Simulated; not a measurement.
# F4S4Hg6, PBE: a self-consistent calculation at fixed positions

Program: an electronic-structure code (development build), plane waves with its own PAW datasets. The cell is strained, with displaced atoms. It was generated, and needn't be a real material.

## Input

Lengths are in Å, energies in eV and positions fractional. Keys for the starting density, mixing and convergence are left out.

```yaml
crystal:
  lattice:
    - [-4.017287, 4.00659, 3.919582]
    - [4.128768, -4.19376, 4.218233]
    - [3.969899, 4.146372, -4.106752]
  atoms:
    - { symbol: F, position: [0.061635, 0.06886, 0.066362] }
    - { symbol: F, position: [0.507702, 0.99825, 0.421086] }
    - { symbol: F, position: [0.431311, 0.501673, 0.000186] }
    - { symbol: F, position: [0.010704, 0.438449, 0.484087] }
    - { symbol: S, position: [0.543541, 0.559378, 0.573688] }
    - { symbol: S, position: [0.48794, 0.999914, 0.939865] }
    - { symbol: S, position: [0.930612, 0.48887, 0.013495] }
    - { symbol: S, position: [0.011557, 0.931107, 0.50592] }
    - { symbol: Hg, position: [0.252576, 0.581055, 0.327783] }
    - { symbol: Hg, position: [0.747692, 0.910891, 0.179144] }
    - { symbol: Hg, position: [0.321304, 0.245456, 0.578039] }
    - { symbol: Hg, position: [0.187206, 0.756943, 0.931271] }
    - { symbol: Hg, position: [0.578298, 0.335829, 0.244194] }
    - { symbol: Hg, position: [0.919327, 0.175318, 0.737357] }
kpoints:
  mp_grid: { grid: [3, 3, 3], shift: [0.5, 0.5, 0.5] }
magnetization:
  spin_polarized: false
scf:
  occupations: { method: fermi_dirac }
  lower_state_search: "off"
hamiltonian:
  pseudopotentials: { kind: paw }
  xc: pbe
basis:
  ecutwfc: 420
```

## Result

- Free energy: -89720.6859 eV per cell, -6408.6204 eV per atom (its zero depends on the PAW datasets)
- Energy extrapolated to zero smearing: -89720.6859 eV per cell
- Valence electrons: 172
- k-points at the start of the run: 14
- Spin: not polarised

Electrons near each atom are the smooth valence density's integral over a sphere (radii in Å: F 0.96, S 1.32, Hg 1.40). The spheres may overlap, only waves up to 11 Å⁻¹ are summed, and the values aren't ionic charges.

| Atom | Electrons |
|---|---|
| F 1 | 6.62 |
| F 2 | 6.63 |
| F 3 | 6.63 |
| F 4 | 6.63 |
| S 5 | 5.53 |
| S 6 | 5.60 |
| S 7 | 5.48 |
| S 8 | 5.53 |
| Hg 9 | 18.74 |
| Hg 10 | 18.56 |
| Hg 11 | 18.72 |
| Hg 12 | 18.67 |
| Hg 13 | 18.60 |
| Hg 14 | 18.62 |

Long-wave Fourier components of the smooth valence density, as its integral over the cell times exp(-iG·r), in electrons:

| h k l | d, Å | Re | Im |
|---|---|---|---|
| 0 1 -1 | 5.890 | -3.71 | 15.1 |
| 0 1 0 | 5.816 | -0.46 | -14.5 |
| 1 -1 0 | 5.773 | 0.43 | 17.3 |
| 0 0 1 | 5.712 | -0.52 | -18.4 |
| 1 0 -1 | 5.660 | -3.91 | -15.6 |
| 1 0 0 | 5.627 | -1.59 | -17.7 |
| 1 -1 1 | 4.073 | -9.25 | -2.13 |
| 1 1 -1 | 4.065 | -7.92 | -3.56 |
| 1 -1 -1 | 4.048 | -8.56 | -2.64 |
| 0 2 -1 | 3.408 | -22.1 | 33.7 |
| 1 -2 1 | 3.401 | -16.9 | -32.1 |
| 1 -2 0 | 3.380 | 19.8 | 29.0 |
| 0 1 -2 | 3.345 | 21.3 | 29.0 |
| 1 1 -2 | 3.332 | -16.5 | -26.8 |

This state isn't known to be the ground state.
